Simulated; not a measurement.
# Tl4Hg2S8Ta2, r2SCAN: a self-consistent calculation at fixed positions

Program: an electronic-structure code (development build), plane waves with its own PAW datasets. The cell is a known structure type with other elements put in, at an estimated volume. It was generated, and needn't be a real material.

## Input

Lengths are in Å, energies in eV and positions fractional. Keys for the starting density, mixing and convergence are left out.

```yaml
crystal:
  lattice:
    - [-5.66733, 0.0, 0.0]
    - [2.833665, 0.0, 11.186146]
    - [2.833665, 6.454644, 0.0]
  atoms:
    - { symbol: Tl, position: [0.55477, 0.10954, 0.75] }
    - { symbol: Tl, position: [0.19523, 0.39046, 0.75] }
    - { symbol: Tl, position: [0.44523, 0.89046, 0.25] }
    - { symbol: Tl, position: [0.80477, 0.60954, 0.25] }
    - { symbol: Hg, position: [0.875, 0.75, 0.75] }
    - { symbol: Hg, position: [0.125, 0.25, 0.25] }
    - { symbol: S, position: [0.25634, 0.13708, 0.05] }
    - { symbol: S, position: [0.88074, 0.13708, 0.45] }
    - { symbol: S, position: [0.56926, 0.36292, 0.45] }
    - { symbol: S, position: [0.79366, 0.36292, 0.05] }
    - { symbol: S, position: [0.74366, 0.86292, 0.95] }
    - { symbol: S, position: [0.11926, 0.86292, 0.55] }
    - { symbol: S, position: [0.43074, 0.63708, 0.55] }
    - { symbol: S, position: [0.20634, 0.63708, 0.95] }
    - { symbol: Ta, position: [0.375, 0.75, 0.75] }
    - { symbol: Ta, position: [0.625, 0.25, 0.25] }
kpoints:
  mp_grid: { grid: [4, 2, 3], shift: [0.0, 0.5, 0.5] }
magnetization:
  spin_polarized: false
scf:
  occupations: { method: fermi_dirac }
  lower_state_search: "off"
hamiltonian:
  pseudopotentials: { kind: paw }
  xc: r2scan
basis:
  ecutwfc: 500
```

## Result

- Free energy: -100630.6858 eV per cell, -6289.4179 eV per atom (its zero depends on the PAW datasets)
- Energy extrapolated to zero smearing: -100630.5600 eV per cell
- Valence electrons: 166
- k-points at the start of the run: 12
- Spin: not polarised

Electrons near each atom are the smooth valence density's integral over a sphere (radii in Å: Tl 1.40, Hg 1.40, S 1.32, Ta 1.40). The spheres may overlap, only waves up to 11 Å⁻¹ are summed, and the values aren't ionic charges.

| Atom | Electrons |
|---|---|
| Tl 1 | 11.16 |
| Tl 2 | 11.16 |
| Tl 3 | 11.16 |
| Tl 4 | 11.16 |
| Hg 5 | 18.93 |
| Hg 6 | 18.93 |
| S 7 | 5.58 |
| S 8 | 5.58 |
| S 9 | 5.58 |
| S 10 | 5.58 |
| S 11 | 5.58 |
| S 12 | 5.58 |
| S 13 | 5.58 |
| S 14 | 5.58 |
| Ta 15 | 12.13 |
| Ta 16 | 12.13 |

Long-wave Fourier components of the smooth valence density, as its integral over the cell times exp(-iG·r), in electrons:

| h k l | d, Å | Re | Im |
|---|---|---|---|
| 0 2 0 | 5.593 | -52.7 | 0.00 |
| 0 1 1 | 5.591 | -37.2 | 0.00 |
| 0 1 -1 | 5.591 | 37.2 | 0.00 |
| 1 0 0 | 5.055 | -2.19 | 0.00 |
| 1 0 -1 | 5.055 | -2.19 | 0.00 |
| 1 -1 0 | 5.055 | -2.19 | 0.00 |
| 1 -1 -1 | 5.055 | 2.19 | 0.00 |
| 1 1 0 | 4.260 | -20.9 | 0.00 |
| 1 1 -1 | 4.260 | 20.9 | 0.00 |
| 1 -2 0 | 4.260 | -20.9 | 0.00 |
| 1 -2 -1 | 4.260 | -20.9 | 0.00 |
| 1 2 0 | 3.389 | -1.74 | 0.00 |
| 1 2 -1 | 3.389 | -1.74 | 0.00 |
| 1 -3 0 | 3.389 | -1.74 | 0.00 |

This state isn't known to be the ground state.
